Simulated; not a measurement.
# BC2Al, r2SCAN: a self-consistent calculation at fixed positions

Program: an electronic-structure code (development build), plane waves with its own PAW datasets. The cell is a known structure type with other elements put in, then strained and with its atoms displaced. It was generated, and needn't be a real material.

## Input

Lengths are in Å, energies in eV and positions fractional. Keys for the starting density, mixing and convergence are left out.

```yaml
crystal:
  lattice:
    - [2.658209, -0.014287, -0.023875]
    - [-0.014142, 2.579522, -0.003712]
    - [-0.033878, -0.00532, 3.717031]
  atoms:
    - { symbol: B, position: [0.536112, 0.006861, 0.107653] }
    - { symbol: C, position: [0.952698, 0.020613, 0.865914] }
    - { symbol: C, position: [0.014637, 0.492731, 0.607246] }
    - { symbol: Al, position: [0.515371, 0.449105, 0.41054] }
kpoints:
  mp_grid: { grid: [7, 7, 5], shift: [0.5, 0.0, 0.0] }
magnetization:
  spin_polarized: false
scf:
  occupations: { method: fermi_dirac }
  lower_state_search: "off"
hamiltonian:
  pseudopotentials: { kind: paw }
  xc: r2scan
basis:
  ecutwfc: 500
```

## Result

- Free energy: -1187.2549 eV per cell, -296.8137 eV per atom (its zero depends on the PAW datasets)
- Energy extrapolated to zero smearing: -1187.2337 eV per cell
- Valence electrons: 14
- k-points at the start of the run: 123
- Spin: not polarised

Electrons near each atom are the smooth valence density's integral over a sphere (radii in Å: B 1.15, C 1.06, Al 1.40). The spheres may overlap, only waves up to 11 Å⁻¹ are summed, and the values aren't ionic charges.

| Atom | Electrons |
|---|---|
| B 1 | 4.05 |
| C 2 | 4.43 |
| C 3 | 4.78 |
| Al 4 | 5.90 |

Long-wave Fourier components of the smooth valence density, as its integral over the cell times exp(-iG·r), in electrons:

| h k l | d, Å | Re | Im |
|---|---|---|---|
| 0 0 1 | 3.717 | 0.04 | 2.00 |
| 1 0 0 | 2.658 | 2.46 | 0.74 |
| 0 1 0 | 2.579 | 0.65 | -0.51 |
| 1 0 -1 | 2.181 | -0.83 | -1.94 |
| 1 0 1 | 2.144 | -1.07 | 3.09 |
| 0 1 -1 | 2.122 | 2.71 | 0.37 |
| 0 1 1 | 2.116 | 2.99 | -0.60 |
| 1 -1 0 | 1.861 | -0.85 | 0.82 |
| 0 0 2 | 1.858 | 0.27 | -0.59 |
| 1 1 0 | 1.841 | -0.76 | 0.38 |
| 1 -1 -1 | 1.671 | 1.42 | -0.24 |
| 1 1 -1 | 1.659 | 1.27 | -0.15 |
| 1 -1 1 | 1.657 | 0.86 | 0.43 |
| 1 1 1 | 1.640 | 1.10 | 0.58 |

This state isn't known to be the ground state.
